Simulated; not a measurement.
# Cu4P8Tm4, PBE: a self-consistent calculation at fixed positions

Program: an electronic-structure code (development build), plane waves with its own PAW datasets. The cell is a known structure type with other elements put in, then strained and with its atoms displaced. It was generated, and needn't be a real material.

## Input

Lengths are in Å, energies in eV and positions fractional. Keys for the starting density, mixing and convergence are left out.

```yaml
crystal:
  lattice:
    - [12.555128, 0.008179, 0.001316]
    - [0.002429, 3.737456, -0.000224]
    - [0.000621, -0.000355, 5.927252]
  atoms:
    - { symbol: Cu, position: [0.438614, 0.261548, 0.390767] }
    - { symbol: Cu, position: [0.056051, 0.746038, 0.89462] }
    - { symbol: Cu, position: [0.947427, 0.250826, 0.100254] }
    - { symbol: Cu, position: [0.552907, 0.767048, 0.594294] }
    - { symbol: P, position: [0.459515, 0.257173, 0.749759] }
    - { symbol: P, position: [0.040327, 0.746769, 0.263678] }
    - { symbol: P, position: [0.96001, 0.245636, 0.743843] }
    - { symbol: P, position: [0.537439, 0.781766, 0.243402] }
    - { symbol: P, position: [0.296119, 0.25607, 0.231033] }
    - { symbol: P, position: [0.21185, 0.757765, 0.739469] }
    - { symbol: P, position: [0.79363, 0.255484, 0.281994] }
    - { symbol: P, position: [0.708643, 0.746169, 0.773667] }
    - { symbol: Tm, position: [0.129367, 0.24811, 0.502785] }
    - { symbol: Tm, position: [0.368644, 0.745452, 0.993794] }
    - { symbol: Tm, position: [0.637117, 0.232412, 0.014461] }
    - { symbol: Tm, position: [0.86834, 0.752361, 0.506346] }
kpoints:
  mp_grid: { grid: [2, 5, 3], shift: [0.0, 0.5, 0.0] }
magnetization:
  spin_polarized: false
scf:
  occupations: { method: fermi_dirac }
  lower_state_search: "off"
hamiltonian:
  pseudopotentials: { kind: paw }
  xc: pbe
basis:
  ecutwfc: 420
```

## Result

- Free energy: -84194.6155 eV per cell, -5262.1635 eV per atom (its zero depends on the PAW datasets)
- Energy extrapolated to zero smearing: -84194.0808 eV per cell
- Valence electrons: 208
- k-points at the start of the run: 16
- Spin: not polarised

Electrons near each atom are the smooth valence density's integral over a sphere (radii in Å: Cu 1.40, P 1.39, Tm 1.40). The spheres may overlap, only waves up to 11 Å⁻¹ are summed, and the values aren't ionic charges.

| Atom | Electrons |
|---|---|
| Cu 1 | 19.25 |
| Cu 2 | 19.08 |
| Cu 3 | 19.09 |
| Cu 4 | 19.09 |
| P 5 | 4.89 |
| P 6 | 4.89 |
| P 7 | 4.98 |
| P 8 | 5.00 |
| P 9 | 4.96 |
| P 10 | 4.80 |
| P 11 | 4.78 |
| P 12 | 4.73 |
| Tm 13 | 21.28 |
| Tm 14 | 21.35 |
| Tm 15 | 21.27 |
| Tm 16 | 21.34 |

Long-wave Fourier components of the smooth valence density, as its integral over the cell times exp(-iG·r), in electrons:

| h k l | d, Å | Re | Im |
|---|---|---|---|
| 1 0 0 | 12.555 | 0.84 | -0.66 |
| 2 0 0 | 6.278 | 46.5 | 1.53 |
| 0 0 1 | 5.927 | -0.52 | -0.69 |
| 1 0 1 | 5.360 | -1.65 | 2.95 |
| 1 0 -1 | 5.359 | -4.22 | -2.72 |
| 2 0 1 | 4.310 | 21.6 | -1.03 |
| 2 0 -1 | 4.309 | -24.5 | -0.33 |
| 3 0 0 | 4.185 | 3.24 | -4.19 |
| 0 1 0 | 3.737 | 2.30 | 0.03 |
| 1 1 0 | 3.583 | -1.82 | 1.87 |
| 1 -1 0 | 3.581 | -1.95 | 4.02 |
| 3 0 1 | 3.419 | 79.1 | -3.15 |
| 3 0 -1 | 3.418 | 78.3 | 1.81 |
| 2 1 0 | 3.213 | -18.2 | -2.92 |

This state isn't known to be the ground state.
